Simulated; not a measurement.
# Ba2Si2Ta2, PBE: a self-consistent calculation at fixed positions

Program: an electronic-structure code (development build), plane waves with its own PAW datasets. The cell is a known structure type with other elements put in, at an estimated volume. It was generated, and needn't be a real material.

## Input

Lengths are in Å, energies in eV and positions fractional. Keys for the starting density, mixing and convergence are left out.

```yaml
crystal:
  lattice:
    - [2.237364, 3.875224, 0.0]
    - [-2.237364, 3.875224, 0.0]
    - [0.0, 0.0, 9.876632]
  atoms:
    - { symbol: Ba, position: [0.0, 0.0, 0.0] }
    - { symbol: Ba, position: [0.0, 0.0, 0.5] }
    - { symbol: Si, position: [0.3333, 0.3334, 0.25] }
    - { symbol: Si, position: [0.6666, 0.6667, 0.75] }
    - { symbol: Ta, position: [0.3333, 0.3334, 0.75] }
    - { symbol: Ta, position: [0.6666, 0.6667, 0.25] }
kpoints:
  mp_grid: { grid: [5, 5, 2], shift: [0.0, 0.0, 0.5] }
magnetization:
  spin_polarized: false
scf:
  occupations: { method: fermi_dirac, width: 0.0107 }
  lower_state_search: "off"
hamiltonian:
  pseudopotentials: { kind: paw }
  xc: pbe
basis:
  ecutwfc: 420
```

## Result

- Free energy: -33032.6466 eV per cell, -5505.4411 eV per atom (its zero depends on the PAW datasets)
- Energy extrapolated to zero smearing: -33032.6428 eV per cell
- Valence electrons: 54
- k-points at the start of the run: 9
- Spin: not polarised

Electrons near each atom are the smooth valence density's integral over a sphere (radii in Å: Ba 1.40, Si 1.40, Ta 1.40). The spheres may overlap, only waves up to 11 Å⁻¹ are summed, and the values aren't ionic charges.

| Atom | Electrons |
|---|---|
| Ba 1 | 7.40 |
| Ba 2 | 7.40 |
| Si 3 | 3.47 |
| Si 4 | 3.47 |
| Ta 5 | 11.09 |
| Ta 6 | 11.09 |

Long-wave Fourier components of the smooth valence density, as its integral over the cell times exp(-iG·r), in electrons:

| h k l | d, Å | Re | Im |
|---|---|---|---|
| 0 0 2 | 4.938 | -12.1 | 0.00 |
| 0 1 0 | 3.875 | -0.28 | 0.00 |
| 1 0 0 | 3.875 | -0.28 | 0.00 |
| 1 1 0 | 3.875 | -0.27 | 0.00 |
| 0 1 1 | 3.607 | 10.7 | 0.00 |
| 0 1 -1 | 3.607 | -10.7 | 0.00 |
| 1 0 1 | 3.607 | 10.7 | 0.00 |
| 1 0 -1 | 3.607 | -10.7 | 0.00 |
| 1 1 1 | 3.607 | -10.7 | 0.00 |
| 1 1 -1 | 3.607 | 10.7 | 0.00 |
| 0 1 2 | 3.049 | 14.8 | 0.00 |
| 0 1 -2 | 3.049 | 14.8 | 0.00 |
| 1 0 2 | 3.049 | 14.8 | 0.00 |
| 1 0 -2 | 3.049 | 14.8 | 0.00 |

This state isn't known to be the ground state.
